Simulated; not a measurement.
# Cu2As4Yb2, PBE with spin-orbit coupling: a self-consistent calculation at fixed positions

Program: an electronic-structure code (development build), plane waves with its own PAW datasets. The cell is a crystal's, with a point defect. It was generated, and needn't be a real material.

## Input

Lengths are in Å, energies in eV and positions fractional. Keys for the starting density, mixing and convergence are left out.

```yaml
crystal:
  lattice:
    - [3.8895, 0.002023, 0.005341]
    - [0.002023, 3.887958, 0.001412]
    - [0.013544, 0.003581, 9.864642]
  atoms:
    - { symbol: Cu, position: [0.790376, 0.237339, 0.51533] }
    - { symbol: Cu, position: [0.248591, 0.743276, 0.507138] }
    - { symbol: As, position: [0.33735, 0.202367, 0.248732] }
    - { symbol: Yb, position: [0.763406, 0.769898, 0.762089] }
    - { symbol: As, position: [0.746768, 0.257048, 0.002828] }
    - { symbol: Yb, position: [0.248472, 0.720569, 0.992665] }
    - { symbol: As, position: [0.709307, 0.816853, 0.325512] }
    - { symbol: As, position: [0.246371, 0.299968, 0.633937] }
kpoints:
  mp_grid: { grid: [5, 5, 2], shift: [0.0, 0.0, 0.0] }
magnetization:
  noncollinear: true
  spin_orbit: true
scf:
  occupations: { method: fermi_dirac }
hamiltonian:
  pseudopotentials: { kind: paw_fr }
  xc: pbe
basis:
  ecutwfc: 420
```

## Result

- Free energy: -60299.3038 eV per cell, -7537.4130 eV per atom (its zero depends on the PAW datasets)
- Energy extrapolated to zero smearing: -60299.1699 eV per cell
- Valence electrons: 146
- k-points at the start of the run: 26
- Spin: spinor wavefunctions, with every site's spin moment under 0.01 μB

Electrons near each atom are the smooth valence density's integral over a sphere (radii in Å: Cu 1.40, As 1.40, Yb 1.40). The spheres may overlap, only waves up to 11 Å⁻¹ are summed, and the values aren't ionic charges.

| Atom | Electrons |
|---|---|
| Cu 1 | 18.90 |
| Cu 2 | 18.88 |
| As 3 | 14.05 |
| Yb 4 | 22.13 |
| As 5 | 14.30 |
| Yb 6 | 22.25 |
| As 7 | 14.21 |
| As 8 | 14.69 |

Long-wave Fourier components of the smooth valence density, as its integral over the cell times exp(-iG·r), in electrons:

| h k l | d, Å | Re | Im |
|---|---|---|---|
| 0 0 1 | 9.865 | -13.8 | 9.88 |
| 0 0 2 | 4.932 | 25.1 | -2.84 |
| 1 0 0 | 3.889 | -2.96 | 0.83 |
| 0 1 0 | 3.888 | 3.46 | 13.7 |
| 1 0 1 | 3.622 | -12.1 | 8.06 |
| 0 1 1 | 3.618 | -15.7 | 2.33 |
| 0 1 -1 | 3.616 | 7.70 | 17.9 |
| 1 0 -1 | 3.615 | 6.28 | -12.8 |
| 0 0 3 | 3.288 | 13.6 | 9.84 |
| 1 0 2 | 3.058 | -8.44 | -22.0 |
| 0 1 2 | 3.054 | -33.2 | 1.70 |
| 0 1 -2 | 3.052 | 13.1 | -10.9 |
| 1 0 -2 | 3.050 | 26.5 | -16.4 |
| 1 1 0 | 2.751 | 9.52 | 10.9 |

This state isn't known to be the ground state.
